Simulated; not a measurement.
# Ba3Zn3Br6, r2SCAN: a self-consistent calculation at fixed positions

Program: an electronic-structure code (development build), plane waves with its own PAW datasets. The cell is a known structure type with other elements put in, at an estimated volume. It was generated, and needn't be a real material.

## Input

Lengths are in Å, energies in eV and positions fractional. Keys for the starting density, mixing and convergence are left out.

```yaml
crystal:
  lattice:
    - [3.576088, 6.193963, 0.0]
    - [-3.576088, 6.193963, 0.0]
    - [0.0, 0.0, 8.09341]
  atoms:
    - { symbol: Ba, position: [0.65, 0.35, 0.8333] }
    - { symbol: Ba, position: [0.0, 0.65, 0.16663] }
    - { symbol: Ba, position: [0.35, 0.0, 0.49997] }
    - { symbol: Zn, position: [0.5, 0.5, 0.3333] }
    - { symbol: Zn, position: [0.0, 0.5, 0.66663] }
    - { symbol: Zn, position: [0.5, 0.0, 0.99997] }
    - { symbol: Br, position: [0.41, 0.78, 0.15] }
    - { symbol: Br, position: [0.81, 0.41, 0.48333] }
    - { symbol: Br, position: [0.78, 0.81, 0.81667] }
    - { symbol: Br, position: [0.19, 0.22, 0.85] }
    - { symbol: Br, position: [0.22, 0.59, 0.51667] }
    - { symbol: Br, position: [0.59, 0.19, 0.18333] }
kpoints:
  mp_grid: { grid: [3, 3, 3], shift: [0.0, 0.0, 0.5] }
magnetization:
  spin_polarized: false
scf:
  occupations: { method: gaussian, width: 0.266 }
  lower_state_search: "off"
hamiltonian:
  pseudopotentials: { kind: paw }
  xc: r2scan
basis:
  ecutwfc: 500
```

## Result

- Free energy: -44632.8937 eV per cell, -3719.4078 eV per atom (its zero depends on the PAW datasets)
- Energy extrapolated to zero smearing: -44632.7114 eV per cell
- Valence electrons: 108
- k-points at the start of the run: 8
- Spin: not polarised

Electrons near each atom are the smooth valence density's integral over a sphere (radii in Å: Ba 1.40, Zn 1.40, Br 1.40). The spheres may overlap, only waves up to 11 Å⁻¹ are summed, and the values aren't ionic charges.

| Atom | Electrons |
|---|---|
| Ba 1 | 7.39 |
| Ba 2 | 7.39 |
| Ba 3 | 7.39 |
| Zn 4 | 11.84 |
| Zn 5 | 11.84 |
| Zn 6 | 11.84 |
| Br 7 | 6.30 |
| Br 8 | 6.30 |
| Br 9 | 6.31 |
| Br 10 | 6.30 |
| Br 11 | 6.30 |
| Br 12 | 6.31 |

Long-wave Fourier components of the smooth valence density, as its integral over the cell times exp(-iG·r), in electrons:

| h k l | d, Å | Re | Im |
|---|---|---|---|
| 0 1 0 | 6.194 | -15.4 | 0.00 |
| 1 0 0 | 6.194 | -15.4 | 0.00 |
| 1 1 0 | 6.194 | -15.4 | 0.00 |
| 0 1 1 | 4.919 | 29.3 | 0.00 |
| 0 1 -1 | 4.919 | 13.9 | 0.00 |
| 1 0 1 | 4.919 | -14.7 | 25.4 |
| 1 0 -1 | 4.919 | -6.97 | -12.1 |
| 1 1 1 | 4.919 | -6.97 | -12.1 |
| 1 1 -1 | 4.919 | -14.7 | 25.4 |
| 1 2 0 | 3.576 | -19.7 | -9.00 |
| 1 -1 0 | 3.576 | -19.7 | -9.00 |
| 2 1 0 | 3.576 | -19.7 | 9.00 |
| 0 1 2 | 3.388 | 24.9 | 0.01 |
| 0 1 -2 | 3.388 | 8.49 | -0.01 |

This state isn't known to be the ground state.
